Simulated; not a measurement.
# SnBiO2Br2, PBE: a self-consistent calculation at fixed positions

Program: an electronic-structure code (development build), plane waves with its own PAW datasets. The cell is a crystal's, with a point defect. It was generated, and needn't be a real material.

## Input

Lengths are in Å, energies in eV and positions fractional. Keys for the starting density, mixing and convergence are left out.

```yaml
crystal:
  lattice:
    - [3.805487, 0.033342, -0.058542]
    - [0.033342, 3.738105, -0.027496]
    - [-0.121116, -0.056885, 7.776306]
  atoms:
    - { symbol: Sn, position: [0.950122, 0.541626, 0.154138] }
    - { symbol: Bi, position: [0.50857, 0.976383, 0.854434] }
    - { symbol: O, position: [0.971835, 0.020195, 0.00271] }
    - { symbol: O, position: [0.519565, 0.500324, 0.997672] }
    - { symbol: Br, position: [0.988602, 0.511216, 0.630076] }
    - { symbol: Br, position: [0.483134, 0.000589, 0.361193] }
kpoints:
  mp_grid: { grid: [5, 5, 3], shift: [0.0, 0.5, 0.5] }
magnetization:
  spin_polarized: false
scf:
  occupations: { method: fermi_dirac }
  lower_state_search: "off"
hamiltonian:
  pseudopotentials: { kind: paw }
  xc: pbe
basis:
  ecutwfc: 420
```

## Result

- Free energy: -25122.0574 eV per cell, -4187.0096 eV per atom (its zero depends on the PAW datasets)
- Energy extrapolated to zero smearing: -25122.0274 eV per cell
- Valence electrons: 55
- k-points at the start of the run: 38
- Spin: not polarised

Electrons near each atom are the smooth valence density's integral over a sphere (radii in Å: Sn 1.40, Bi 1.40, O 0.95, Br 1.40). The spheres may overlap, only waves up to 11 Å⁻¹ are summed, and the values aren't ionic charges.

| Atom | Electrons |
|---|---|
| Sn 1 | 12.26 |
| Bi 2 | 12.89 |
| O 3 | 5.75 |
| O 4 | 5.79 |
| Br 5 | 6.10 |
| Br 6 | 6.02 |

Long-wave Fourier components of the smooth valence density, as its integral over the cell times exp(-iG·r), in electrons:

| h k l | d, Å | Re | Im |
|---|---|---|---|
| 0 0 1 | 7.773 | 18.5 | -0.05 |
| 0 0 2 | 3.886 | 3.01 | 0.28 |
| 1 0 0 | 3.804 | -0.49 | 4.79 |
| 0 1 0 | 3.737 | 0.17 | 3.49 |
| 1 0 -1 | 3.459 | -2.26 | 12.3 |
| 0 1 -1 | 3.387 | -0.08 | -7.30 |
| 1 0 1 | 3.376 | 0.62 | -5.55 |
| 0 1 1 | 3.350 | 1.24 | 9.87 |
| 1 0 -2 | 2.761 | -2.73 | 19.0 |
| 0 1 -2 | 2.713 | -0.46 | -19.2 |
| 1 1 0 | 2.689 | -10.5 | -1.59 |
| 1 0 2 | 2.678 | 1.63 | -17.4 |
| 0 1 2 | 2.675 | 1.41 | 15.9 |
| 1 -1 0 | 2.643 | -9.04 | -2.40 |

This state isn't known to be the ground state.
